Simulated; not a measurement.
# Br6Ti2Cs2, PBE: a self-consistent calculation at fixed positions

Program: an electronic-structure code (development build), plane waves with its own PAW datasets. The cell is strained, with displaced atoms. It was generated, and needn't be a real material.

## Input

Lengths are in Å, energies in eV and positions fractional. Keys for the starting density, mixing and convergence are left out.

```yaml
crystal:
  lattice:
    - [3.448002, 6.556057, 0.102167]
    - [-3.811174, 6.765735, 0.117105]
    - [-0.012403, 0.105117, 6.26116]
  atoms:
    - { symbol: Br, position: [0.166154, 0.141741, 0.260207] }
    - { symbol: Br, position: [0.83062, 0.325668, 0.727304] }
    - { symbol: Br, position: [0.732704, 0.128537, 0.248666] }
    - { symbol: Br, position: [0.853161, 0.835723, 0.730369] }
    - { symbol: Br, position: [0.153895, 0.669581, 0.277226] }
    - { symbol: Br, position: [0.30656, 0.852074, 0.777232] }
    - { symbol: Ti, position: [0.031615, 0.965884, 0.006332] }
    - { symbol: Ti, position: [0.001389, 0.987376, 0.482887] }
    - { symbol: Cs, position: [0.344221, 0.306102, 0.726754] }
    - { symbol: Cs, position: [0.669851, 0.661499, 0.249879] }
kpoints:
  mp_grid: { grid: [3, 3, 3], shift: [0.5, 0.5, 0.5] }
magnetization:
  spin_polarized: false
scf:
  occupations: { method: fermi_dirac }
  lower_state_search: "off"
hamiltonian:
  pseudopotentials: { kind: paw }
  xc: pbe
basis:
  ecutwfc: 420
```

## Result

- Free energy: -33051.4284 eV per cell, -3305.1428 eV per atom (its zero depends on the PAW datasets)
- Energy extrapolated to zero smearing: -33051.2273 eV per cell
- Valence electrons: 84
- k-points at the start of the run: 14
- Spin: not polarised

Electrons near each atom are the smooth valence density's integral over a sphere (radii in Å: Br 1.40, Ti 1.40, Cs 1.40). The spheres may overlap, only waves up to 11 Å⁻¹ are summed, and the values aren't ionic charges.

| Atom | Electrons |
|---|---|
| Br 1 | 6.19 |
| Br 2 | 6.12 |
| Br 3 | 6.39 |
| Br 4 | 6.19 |
| Br 5 | 6.22 |
| Br 6 | 6.32 |
| Ti 7 | 11.24 |
| Ti 8 | 11.31 |
| Cs 9 | 6.69 |
| Cs 10 | 6.69 |

Long-wave Fourier components of the smooth valence density, as the integral over the cell of the density times exp(-iG·r), in electrons:

| h k l | d, Å | Re | Im |
|---|---|---|---|
| 1 1 0 | 6.650 | 22.3 | 0.34 |
| 0 1 0 | 6.521 | 23.5 | 3.29 |
| 0 0 1 | 6.259 | -2.78 | -1.69 |
| 1 0 0 | 6.221 | 23.5 | -1.57 |
| 1 1 1 | 4.635 | -1.35 | -4.23 |
| 0 1 1 | 4.558 | 3.85 | 0.87 |
| 1 1 -1 | 4.484 | 2.43 | -0.27 |
| 0 1 -1 | 4.474 | -2.04 | 3.61 |
| 1 0 1 | 4.442 | 0.71 | -4.74 |
| 1 0 -1 | 4.383 | -3.26 | 0.79 |
| 1 2 0 | 3.880 | 17.7 | 3.42 |
| 2 1 0 | 3.692 | 18.1 | 1.71 |
| 1 -1 0 | 3.625 | 17.2 | -5.32 |
| 1 2 1 | 3.344 | 0.19 | -1.03 |

This state isn't known to be the ground state.
